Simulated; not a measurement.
# ReO2, a composed functional: a self-consistent calculation at fixed positions

Program: an electronic-structure code (development build), plane waves with its own PAW datasets. The cell is a known structure type with other elements put in, at an estimated volume. It was generated, and needn't be a real material.

## Input

Lengths are in Å, energies in eV and positions fractional. Keys for the starting density, mixing and convergence are left out.

```yaml
crystal:
  lattice:
    - [0.0, 2.4419313, 2.4419313]
    - [2.4419313, 0.0, 2.4419313]
    - [2.4419313, 2.4419313, 0.0]
  atoms:
    - { symbol: Re, position: [0.0, 0.0, 0.0] }
    - { symbol: O, position: [0.25, 0.25, 0.25] }
    - { symbol: O, position: [0.75, 0.75, 0.75] }
kpoints:
  mp_grid: { grid: [6, 6, 6], shift: [0.0, 0.0, 0.0] }
magnetization:
  spin_polarized: false
scf:
  occupations: { method: fermi_dirac }
  lower_state_search: "off"
hamiltonian:
  pseudopotentials: { kind: paw }
  xc:
    exchange: { pbe: { weight: 1.0, kappa: 0.818, mu: 0.2768 } }
    correlation: pbesol
basis:
  ecutwfc: 420
```

## Result

- Free energy: -12110.1350 eV per cell, -4036.7117 eV per atom (its zero depends on the PAW datasets)
- Energy extrapolated to zero smearing: -12110.0757 eV per cell
- Valence electrons: 27
- k-points at the start of the run: 16
- Spin: not polarised

Electrons near each atom are the smooth valence density's integral over a sphere (radii in Å: Re 1.40, O 0.95). The spheres may overlap, only waves up to 11 Å⁻¹ are summed, and the values aren't ionic charges.

| Atom | Electrons |
|---|---|
| Re 1 | 13.89 |
| O 2 | 5.80 |
| O 3 | 5.80 |

Long-wave Fourier components of the smooth valence density, as the integral over the cell of the density times exp(-iG·r), in electrons:

| h k l | d, Å | Re | Im |
|---|---|---|---|
| 0 1 0 | 2.820 | 7.62 | 0.00 |
| 1 0 0 | 2.820 | 7.62 | 0.00 |
| 1 1 1 | 2.820 | 7.62 | 0.00 |
| 0 0 1 | 2.820 | 7.62 | 0.00 |
| 0 1 1 | 2.442 | -1.21 | 0.00 |
| 1 0 1 | 2.442 | -1.21 | 0.00 |
| 1 1 0 | 2.442 | -1.21 | 0.00 |
| 0 1 -1 | 1.727 | 8.18 | 0.00 |
| 1 0 -1 | 1.727 | 8.18 | 0.00 |
| 1 1 2 | 1.727 | 8.18 | 0.00 |
| 1 2 1 | 1.727 | 8.18 | 0.00 |
| 1 -1 0 | 1.727 | 8.18 | 0.00 |
| 2 1 1 | 1.727 | 8.18 | 0.00 |
| 0 2 1 | 1.472 | 2.18 | 0.00 |

This state isn't known to be the ground state.
